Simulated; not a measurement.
# NOBH2, r2SCAN: a self-consistent calculation at fixed positions

Program: an electronic-structure code (development build), plane waves with its own PAW datasets. The system is an isolated atom, molecule or cluster in a periodic box.

## Input

Lengths are in Å, energies in eV and positions fractional. Keys for the starting density, mixing and convergence are left out.

```yaml
crystal:
  lattice:
    - [11.656676, 0.0, 0.0]
    - [0.0, 11.14887, 0.0]
    - [0.0, 0.0, 14.244825]
  atoms:
    - { symbol: "N", position: [0.551016502, 0.530566319, 0.530557081] }
    - { symbol: O, position: [0.506459387, 0.469491452, 0.60445204] }
    - { symbol: B, position: [0.5350354, 0.498032281, 0.441951125] }
    - { symbol: H, position: [0.448983498, 0.514179061, 0.63259253] }
    - { symbol: H, position: [0.517606985, 0.469433681, 0.36740747] }
kpoints:
  mp_grid: { grid: [1, 1, 1], shift: [0.0, 0.0, 0.0] }
magnetization:
  spin_polarized: false
scf:
  occupations: { method: gaussian, width: 0.0357 }
  lower_state_search: "off"
hamiltonian:
  pseudopotentials: { kind: paw }
  xc: r2scan
basis:
  ecutwfc: 500
```

## Result

- Free energy: -1137.6641 eV per cell, -227.5328 eV per atom (its zero depends on the PAW datasets)
- Energy extrapolated to zero smearing: -1137.6641 eV per cell
- Valence electrons: 16
- k-points at the start of the run: 1
- Spin: not polarised

Electrons near each atom are the smooth valence density's integral over a sphere (radii in Å: N 1.02, O 0.95, B 1.15, H 0.66). The spheres may overlap, only waves up to 11 Å⁻¹ are summed, and the values aren't ionic charges.

| Atom | Electrons |
|---|---|
| N 1 | 5.41 |
| O 2 | 6.05 |
| B 3 | 3.62 |
| H 4 | 1.17 |
| H 5 | 0.81 |

Long-wave Fourier components of the smooth valence density, as its integral over the cell times exp(-iG·r), in electrons:

| h k l | d, Å | Re | Im |
|---|---|---|---|
| 0 0 1 | 14.245 | -13.6 | 3.62 |
| 1 0 0 | 11.657 | -15.1 | 2.34 |
| 0 1 0 | 11.149 | -15.2 | -0.34 |
| 1 0 1 | 9.021 | 12.7 | -5.69 |
| 1 0 -1 | 9.021 | 12.8 | 1.31 |
| 0 1 1 | 8.780 | 13.2 | -3.39 |
| 0 1 -1 | 8.780 | 12.5 | 3.52 |
| 1 1 0 | 8.057 | 14.1 | -1.82 |
| 1 -1 0 | 8.057 | 14.6 | -2.60 |
| 0 0 2 | 7.122 | 7.64 | -5.65 |
| 1 1 1 | 7.013 | -12.2 | 5.24 |
| 1 1 -1 | 7.013 | -11.6 | -1.34 |
| 1 -1 1 | 7.013 | -11.9 | 5.58 |
| 1 -1 -1 | 7.013 | -12.8 | -1.21 |

This state isn't known to be the ground state.
